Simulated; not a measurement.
# La2O6Ag2, BLYP: a self-consistent calculation at fixed positions

Program: an electronic-structure code (development build), plane waves with its own PAW datasets. The cell is a known structure type with other elements put in, at an estimated volume. It was generated, and needn't be a real material.

## Input

Lengths are in Å, energies in eV and positions fractional. Keys for the starting density, mixing and convergence are left out.

```yaml
crystal:
  lattice:
    - [5.945389, 0.0, 0.0]
    - [-2.972694, 5.148859, 0.0]
    - [-2.972694, 1.716286, 5.299804]
  atoms:
    - { symbol: La, position: [0.0013, 0.9987, 0.0039] }
    - { symbol: La, position: [0.5013, 0.4987, 0.5039] }
    - { symbol: O, position: [0.1203, 0.2742, 0.2103] }
    - { symbol: O, position: [0.7258, 0.6358, 0.2103] }
    - { symbol: O, position: [0.3642, 0.8797, 0.2103] }
    - { symbol: O, position: [0.2258, 0.3797, 0.7103] }
    - { symbol: O, position: [0.8642, 0.7742, 0.7103] }
    - { symbol: O, position: [0.6203, 0.1358, 0.7103] }
    - { symbol: Ag, position: [0.282, 0.718, 0.846] }
    - { symbol: Ag, position: [0.782, 0.218, 0.346] }
kpoints:
  mp_grid: { grid: [4, 4, 4], shift: [0.0, 0.0, 0.0] }
magnetization:
  spin_polarized: false
scf:
  occupations: { method: fermi_dirac }
  lower_state_search: "off"
hamiltonian:
  pseudopotentials: { kind: paw }
  xc: blyp
basis:
  ecutwfc: 420
```

## Result

- Free energy: -31165.1216 eV per cell, -3116.5122 eV per atom (its zero depends on the PAW datasets)
- Energy extrapolated to zero smearing: -31164.9066 eV per cell
- Valence electrons: 96
- k-points at the start of the run: 13
- Spin: not polarised

Electrons near each atom are the smooth valence density's integral over a sphere (radii in Å: La 1.40, O 0.95, Ag 1.40). The spheres may overlap, only waves up to 11 Å⁻¹ are summed, and the values aren't ionic charges.

| Atom | Electrons |
|---|---|
| La 1 | 8.52 |
| La 2 | 8.52 |
| O 3 | 5.56 |
| O 4 | 5.56 |
| O 5 | 5.56 |
| O 6 | 5.56 |
| O 7 | 5.56 |
| O 8 | 5.56 |
| Ag 9 | 17.75 |
| Ag 10 | 17.75 |

Long-wave Fourier components of the smooth valence density, as its integral over the cell times exp(-iG·r), in electrons:

| h k l | d, Å | Re | Im |
|---|---|---|---|
| 0 1 1 | 4.322 | -10.7 | 13.7 |
| 1 -1 0 | 4.322 | -10.7 | 13.7 |
| 1 0 -1 | 4.322 | -10.7 | -13.7 |
| 0 1 -1 | 3.146 | 22.6 | 19.3 |
| 1 0 1 | 3.146 | 22.6 | -19.3 |
| 1 -1 -2 | 3.146 | 22.6 | 19.3 |
| 1 1 0 | 2.973 | 20.6 | 0.00 |
| 1 -2 -1 | 2.973 | 20.6 | 0.00 |
| 2 -1 -1 | 2.973 | 20.6 | 0.00 |
| 0 0 2 | 2.650 | -23.1 | 9.26 |
| 1 1 1 | 2.593 | -18.5 | -4.77 |
| 1 -2 0 | 2.593 | -18.5 | -4.77 |
| 1 -2 -2 | 2.593 | 18.5 | -4.77 |
| 2 -1 0 | 2.593 | 18.5 | 4.77 |

This state isn't known to be the ground state.
